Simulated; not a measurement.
# Ba2WNiO6, a composed functional: a self-consistent calculation at fixed positions

Program: an electronic-structure code (development build), plane waves with its own PAW datasets. The cell is disordered. It was generated, and needn't be a real material.

## Input

Lengths are in Å, energies in eV and positions fractional. Keys for the starting density, mixing and convergence are left out.

```yaml
crystal:
  lattice:
    - [4.666489, 0.073557, 0.724028]
    - [-0.10853, 5.011417, 1.06254]
    - [-0.099399, -0.076221, 6.323048]
  atoms:
    - { symbol: Ba, position: [0.948871, 0.414444, 0.667766] }
    - { symbol: Ba, position: [0.609013, 0.274978, 0.238508] }
    - { symbol: W, position: [0.312669, 0.735161, 0.922117] }
    - { symbol: Ni, position: [0.476052, 0.722453, 0.472678] }
    - { symbol: O, position: [0.679335, 0.012252, 0.921898] }
    - { symbol: O, position: [0.154433, 0.973131, 0.370916] }
    - { symbol: O, position: [0.822243, 0.706108, 0.980112] }
    - { symbol: O, position: [0.425809, 0.249725, 0.841633] }
    - { symbol: O, position: [0.091803, 0.508999, 0.246674] }
    - { symbol: O, position: [0.382044, 0.088885, 0.638451] }
kpoints:
  mp_grid: { grid: [4, 4, 3], shift: [0.0, 0.5, 0.0] }
magnetization:
  spin_polarized: false
scf:
  occupations: { method: fermi_dirac }
  lower_state_search: "off"
hamiltonian:
  pseudopotentials: { kind: paw }
  xc: { exchange: { b88: 0.19, rpbe: 0.81 }, correlation: pbe }
basis:
  ecutwfc: 420
```

## Result

- Free energy: -31573.9241 eV per cell, -3157.3924 eV per atom (its zero depends on the PAW datasets)
- Energy extrapolated to zero smearing: -31573.7735 eV per cell
- Valence electrons: 88
- k-points at the start of the run: 24
- Spin: not polarised

Electrons near each atom are the smooth valence density's integral over a sphere (radii in Å: Ba 1.40, W 1.40, Ni 1.38, O 0.95). The spheres may overlap, only waves up to 11 Å⁻¹ are summed, and the values aren't ionic charges.

| Atom | Electrons |
|---|---|
| Ba 1 | 7.49 |
| Ba 2 | 7.51 |
| W 3 | 11.91 |
| Ni 4 | 17.34 |
| O 5 | 5.55 |
| O 6 | 5.44 |
| O 7 | 5.55 |
| O 8 | 5.52 |
| O 9 | 5.52 |
| O 10 | 5.51 |

Long-wave Fourier components of the smooth valence density, as its integral over the cell times exp(-iG·r), in electrons:

| h k l | d, Å | Re | Im |
|---|---|---|---|
| 0 0 1 | 6.145 | -3.25 | 4.09 |
| 0 1 0 | 5.025 | -2.04 | 14.5 |
| 1 0 0 | 4.678 | -19.5 | -9.95 |
| 0 1 1 | 4.323 | 2.48 | 1.21 |
| 1 0 1 | 3.991 | 8.55 | 1.93 |
| 0 1 -1 | 3.565 | -1.94 | -7.04 |
| 1 0 -1 | 3.501 | 6.39 | 11.7 |
| 1 -1 0 | 3.425 | -13.4 | 5.65 |
| 1 1 0 | 3.422 | -0.74 | -8.40 |
| 1 1 1 | 3.336 | -3.04 | 15.1 |
| 0 0 2 | 3.072 | 10.9 | 15.7 |
| 1 -1 -1 | 3.035 | -3.86 | -5.64 |
| 1 -1 1 | 2.950 | -1.14 | -8.70 |
| 0 1 2 | 2.882 | -7.46 | 30.8 |

This state isn't known to be the ground state.
